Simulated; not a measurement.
# F6W2, r2SCAN: a self-consistent calculation at fixed positions

Program: an electronic-structure code (development build), plane waves with its own PAW datasets. The cell is a known structure type with other elements put in, at an estimated volume. It was generated, and needn't be a real material.

## Input

Lengths are in Å, energies in eV and positions fractional. Keys for the starting density, mixing and convergence are left out.

```yaml
crystal:
  lattice:
    - [5.493038, 0.0, 0.0]
    - [-2.746519, 4.757112, 0.0]
    - [-2.746519, 1.585701, 4.596945]
  atoms:
    - { symbol: F, position: [0.8103, 0.75, 0.75] }
    - { symbol: F, position: [0.25, 0.3103, 0.75] }
    - { symbol: F, position: [0.6897, 0.1897, 0.75] }
    - { symbol: F, position: [0.1897, 0.25, 0.25] }
    - { symbol: F, position: [0.75, 0.6897, 0.25] }
    - { symbol: F, position: [0.3103, 0.8103, 0.25] }
    - { symbol: W, position: [0.0, 0.0, 0.0] }
    - { symbol: W, position: [0.5, 0.5, 0.5] }
kpoints:
  mp_grid: { grid: [4, 4, 4], shift: [0.0, 0.0, 0.0] }
magnetization:
  spin_polarized: false
scf:
  occupations: { method: tetrahedron }
  lower_state_search: "off"
hamiltonian:
  pseudopotentials: { kind: paw }
  xc: r2scan
basis:
  ecutwfc: 500
```

## Result

- Free energy: -25650.3435 eV per cell, -3206.2929 eV per atom (its zero depends on the PAW datasets)
- Valence electrons: 70
- k-points at the start of the run: 13
- Spin: not polarised

Electrons near each atom are the smooth valence density's integral over a sphere (radii in Å: F 0.96, W 1.40). The spheres may overlap, only waves up to 11 Å⁻¹ are summed, and the values aren't ionic charges.

| Atom | Electrons |
|---|---|
| F 1 | 6.83 |
| F 2 | 6.83 |
| F 3 | 6.83 |
| F 4 | 6.83 |
| F 5 | 6.83 |
| F 6 | 6.83 |
| W 7 | 12.97 |
| W 8 | 12.97 |

Long-wave Fourier components of the smooth valence density, as its integral over the cell times exp(-iG·r), in electrons:

| h k l | d, Å | Re | Im |
|---|---|---|---|
| 0 1 1 | 3.916 | 28.8 | 0.00 |
| 1 0 -1 | 3.916 | 28.8 | 0.00 |
| 1 -1 0 | 3.916 | 28.8 | 0.00 |
| 0 1 -1 | 2.792 | 4.52 | 0.00 |
| 1 0 1 | 2.792 | 4.52 | 0.00 |
| 1 -1 -2 | 2.792 | 4.52 | 0.00 |
| 1 1 0 | 2.747 | 1.52 | 0.00 |
| 1 -2 -1 | 2.747 | 1.52 | 0.00 |
| 2 -1 -1 | 2.747 | 1.52 | 0.00 |
| 1 1 1 | 2.358 | -13.3 | 0.00 |
| 1 1 -1 | 2.358 | 13.3 | 0.00 |
| 1 -2 0 | 2.358 | -13.3 | 0.00 |
| 1 -2 -2 | 2.358 | 13.3 | 0.00 |
| 2 -1 0 | 2.358 | 13.3 | 0.00 |

This state isn't known to be the ground state.
